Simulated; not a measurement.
# Re2Cu2O8, r2SCAN: a self-consistent calculation at fixed positions

Program: an electronic-structure code (development build), plane waves with its own PAW datasets. The cell is disordered. It was generated, and needn't be a real material.

## Input

Lengths are in Å, energies in eV and positions fractional. Keys for the starting density, mixing and convergence are left out.

```yaml
crystal:
  lattice:
    - [4.850196, -0.099971, -0.399897]
    - [0.220428, 6.363625, -1.015941]
    - [0.610645, -0.520586, 5.272413]
  atoms:
    - { symbol: Re, position: [0.684058, 0.36981, 0.280046] }
    - { symbol: Re, position: [0.192697, 0.707832, 0.392148] }
    - { symbol: Cu, position: [0.719299, 0.782689, 0.078157] }
    - { symbol: Cu, position: [0.179177, 0.057114, 0.105689] }
    - { symbol: O, position: [0.885446, 0.215866, 0.838681] }
    - { symbol: O, position: [0.583683, 0.025392, 0.824124] }
    - { symbol: O, position: [0.53364, 0.506402, 0.750177] }
    - { symbol: O, position: [0.344547, 0.272407, 0.831793] }
    - { symbol: O, position: [0.135607, 0.603163, 0.835308] }
    - { symbol: O, position: [0.235746, 0.371036, 0.535674] }
    - { symbol: O, position: [0.709878, 0.726354, 0.613611] }
    - { symbol: O, position: [0.132954, 0.098864, 0.56217] }
kpoints:
  mp_grid: { grid: [4, 3, 4], shift: [0.0, 0.0, 0.5] }
magnetization:
  spin_polarized: false
scf:
  occupations: { method: fermi_dirac, width: 0.0353 }
  lower_state_search: "off"
hamiltonian:
  pseudopotentials: { kind: paw }
  xc: r2scan
basis:
  ecutwfc: 500
```

## Result

- Free energy: -39528.9257 eV per cell, -3294.0771 eV per atom (its zero depends on the PAW datasets)
- Energy extrapolated to zero smearing: -39528.8984 eV per cell
- Valence electrons: 116
- k-points at the start of the run: 24
- Spin: not polarised

Electrons near each atom are the smooth valence density's integral over a sphere (radii in Å: Re 1.40, Cu 1.40, O 0.95). The spheres may overlap, only waves up to 11 Å⁻¹ are summed, and the values aren't ionic charges.

| Atom | Electrons |
|---|---|
| Re 1 | 12.82 |
| Re 2 | 12.79 |
| Cu 3 | 17.98 |
| Cu 4 | 18.00 |
| O 5 | 5.27 |
| O 6 | 5.25 |
| O 7 | 5.28 |
| O 8 | 5.26 |
| O 9 | 5.27 |
| O 10 | 5.32 |
| O 11 | 5.32 |
| O 12 | 5.31 |

Long-wave Fourier components of the smooth valence density, as its integral over the cell times exp(-iG·r), in electrons:

| h k l | d, Å | Re | Im |
|---|---|---|---|
| 0 1 0 | 6.242 | 3.83 | 4.16 |
| 0 0 1 | 5.162 | 13.5 | -6.87 |
| 1 0 0 | 4.862 | 1.02 | -3.99 |
| 0 1 -1 | 4.578 | 11.3 | 6.97 |
| 1 1 0 | 3.905 | -3.83 | -9.79 |
| 1 -1 0 | 3.769 | 22.5 | -7.74 |
| 1 0 1 | 3.617 | 0.15 | 5.57 |
| 0 1 1 | 3.565 | 25.2 | -3.65 |
| 1 0 -1 | 3.466 | -2.62 | 16.0 |
| 1 -1 1 | 3.352 | -1.58 | -1.99 |
| 1 1 -1 | 3.314 | -2.36 | -0.12 |
| 0 2 0 | 3.121 | -11.5 | -7.38 |
| 0 2 -1 | 3.026 | -6.47 | -7.42 |
| 1 1 1 | 2.947 | -25.3 | -15.7 |

This state isn't known to be the ground state.
